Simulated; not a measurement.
# Ba3In2Br2O5, r2SCAN with spin-orbit coupling: a self-consistent calculation at fixed positions

Program: an electronic-structure code (development build), plane waves with its own PAW datasets. The cell matches entry 2002540 of the Crystallography Open Database, at 1.016 times its volume per atom.

## Input

Lengths are in Å, energies in eV and positions fractional. Keys for the starting density, mixing and convergence are left out.

```yaml
crystal:
  lattice:
    - [0.0, 4.277612, 0.0]
    - [4.277612, 0.0, 0.0]
    - [2.138806, 2.138806, -12.997523]
  atoms:
    - { symbol: Ba, position: [0.5, 0.5, 0.0] }
    - { symbol: Ba, position: [0.3448, 0.3448, 0.3104] }
    - { symbol: Ba, position: [0.6552, 0.6552, 0.6896] }
    - { symbol: In, position: [0.0794, 0.0794, 0.8412] }
    - { symbol: In, position: [0.9206, 0.9206, 0.1588] }
    - { symbol: Br, position: [0.2048, 0.2048, 0.5904] }
    - { symbol: Br, position: [0.7952, 0.7952, 0.4096] }
    - { symbol: O, position: [0.5896, 0.0896, 0.8208] }
    - { symbol: O, position: [0.0896, 0.5896, 0.8208] }
    - { symbol: O, position: [0.4104, 0.9104, 0.1792] }
    - { symbol: O, position: [0.9104, 0.4104, 0.1792] }
    - { symbol: O, position: [0.0, 0.0, 0.0] }
kpoints:
  mp_grid: { grid: [4, 4, 2], shift: [0.0, 0.0, 0.5] }
magnetization:
  noncollinear: true
  spin_orbit: true
scf:
  occupations: { method: fermi_dirac }
hamiltonian:
  pseudopotentials: { kind: paw_fr }
  xc: r2scan
basis:
  ecutwfc: 500
```

## Result

- Free energy: -37495.0288 eV per cell, -3124.5857 eV per atom (its zero depends on the PAW datasets)
- Energy extrapolated to zero smearing: -37495.0287 eV per cell
- Valence electrons: 100
- k-points at the start of the run: 10
- Spin: spinor wavefunctions, with every site's spin moment under 0.01 μB

Electrons near each atom are the smooth valence density's integral over a sphere (radii in Å: Ba 1.40, In 1.40, Br 1.40, O 0.95). The spheres may overlap, only waves up to 11 Å⁻¹ are summed, and the values aren't ionic charges.

| Atom | Electrons |
|---|---|
| Ba 1 | 7.30 |
| Ba 2 | 7.39 |
| Ba 3 | 7.39 |
| In 4 | 11.64 |
| In 5 | 11.64 |
| Br 6 | 6.17 |
| Br 7 | 6.17 |
| O 8 | 5.68 |
| O 9 | 5.68 |
| O 10 | 5.68 |
| O 11 | 5.68 |
| O 12 | 5.72 |

Long-wave Fourier components of the smooth valence density, as its integral over the cell times exp(-iG·r), in electrons:

| h k l | d, Å | Re | Im |
|---|---|---|---|
| 0 0 1 | 12.998 | 20.9 | 0.00 |
| 0 0 2 | 6.499 | -16.5 | 0.00 |
| 0 0 3 | 4.332 | -17.4 | 0.00 |
| 0 1 0 | 4.221 | 12.7 | 0.00 |
| 0 1 1 | 4.221 | 12.7 | 0.00 |
| 1 0 0 | 4.221 | 12.7 | 0.00 |
| 1 0 1 | 4.221 | 12.7 | 0.00 |
| 0 1 2 | 3.836 | 5.06 | 0.00 |
| 0 1 -1 | 3.836 | 5.06 | 0.00 |
| 1 0 2 | 3.836 | 5.06 | 0.00 |
| 1 0 -1 | 3.836 | 5.06 | 0.00 |
| 0 1 3 | 3.303 | -6.53 | 0.00 |
| 0 1 -2 | 3.303 | -6.53 | 0.00 |
| 1 0 3 | 3.303 | -6.53 | 0.00 |

This state isn't known to be the ground state.
